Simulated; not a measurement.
# Ru4Te8, PBE: a self-consistent calculation at fixed positions

Program: an electronic-structure code (development build), plane waves with its own PAW datasets. The cell is a slab in vacuum. It was generated, and needn't be a real material.

## Input

Lengths are in Å, energies in eV and positions fractional. Keys for the starting density, mixing and convergence are left out.

```yaml
crystal:
  lattice:
    - [8.468462, 0.0, 0.0]
    - [0.0257, -4.068437, 0.0]
    - [0.0, 0.0, 23.05116759]
  atoms:
    - { symbol: Ru, position: [0.293425, 0.027548, 0.44423604] }
    - { symbol: Ru, position: [0.712417, 0.018125, 0.63370553] }
    - { symbol: Ru, position: [0.811305, 0.533043, 0.45040633] }
    - { symbol: Ru, position: [0.207291, 0.575223, 0.62431764] }
    - { symbol: Te, position: [0.751909, 0.043688, 0.3728475] }
    - { symbol: Te, position: [0.167989, 0.997839, 0.5656924] }
    - { symbol: Te, position: [0.393032, 0.987809, 0.34142908] }
    - { symbol: Te, position: [0.848808, 0.025443, 0.52578225] }
    - { symbol: Te, position: [0.091295, 0.531006, 0.43673616] }
    - { symbol: Te, position: [0.532148, 0.461489, 0.60191937] }
    - { symbol: Te, position: [0.481073, 0.495835, 0.47616359] }
    - { symbol: Te, position: [0.89847, 0.491336, 0.65857092] }
kpoints:
  mp_grid: { grid: [2, 5, 1], shift: [0.0, 0.5, 0.0] }
magnetization:
  spin_polarized: false
scf:
  occupations: { method: fermi_dirac }
hamiltonian:
  pseudopotentials: { kind: paw }
  xc: pbe
basis:
  ecutwfc: 420
efield:
  axis: 3
  dipole_correction: true
```

## Result

- Free energy: -79351.7920 eV per cell, -6612.6493 eV per atom (its zero depends on the PAW datasets)
- Energy extrapolated to zero smearing: -79351.6654 eV per cell
- Valence electrons: 192
- k-points at the start of the run: 6
- Spin: not polarised

Electrons near each atom are the smooth valence density's integral over a sphere (radii in Å: Ru 1.40, Te 1.40). The spheres may overlap, only waves up to 11 Å⁻¹ are summed, and the values aren't ionic charges.

| Atom | Electrons |
|---|---|
| Ru 1 | 15.22 |
| Ru 2 | 15.18 |
| Ru 3 | 15.26 |
| Ru 4 | 15.29 |
| Te 5 | 14.00 |
| Te 6 | 14.38 |
| Te 7 | 14.00 |
| Te 8 | 14.12 |
| Te 9 | 14.24 |
| Te 10 | 14.17 |
| Te 11 | 14.10 |
| Te 12 | 14.14 |

Long-wave Fourier components of the smooth valence density, as its integral over the cell times exp(-iG·r), in electrons:

| h k l | d, Å | Re | Im |
|---|---|---|---|
| 0 0 1 | 23.051 | -153 | 11.2 |
| 0 0 2 | 11.526 | 64.3 | -11.8 |
| 1 0 0 | 8.468 | 1.70 | 6.36 |
| 1 0 1 | 7.949 | -10.5 | 9.78 |
| 1 0 -1 | 7.949 | 4.94 | -14.9 |
| 0 0 3 | 7.684 | 14.5 | -1.01 |
| 1 0 2 | 6.824 | 11.2 | -15.6 |
| 1 0 -2 | 6.824 | -0.97 | 4.99 |
| 0 0 4 | 5.763 | -42.8 | 20.8 |
| 1 0 3 | 5.690 | -3.59 | 5.18 |
| 1 0 -3 | 5.690 | -9.65 | 13.6 |
| 1 0 4 | 4.764 | -3.20 | 10.5 |
| 1 0 -4 | 4.764 | 13.8 | -19.7 |
| 0 0 5 | 4.610 | 25.0 | -36.5 |

This state isn't known to be the ground state.
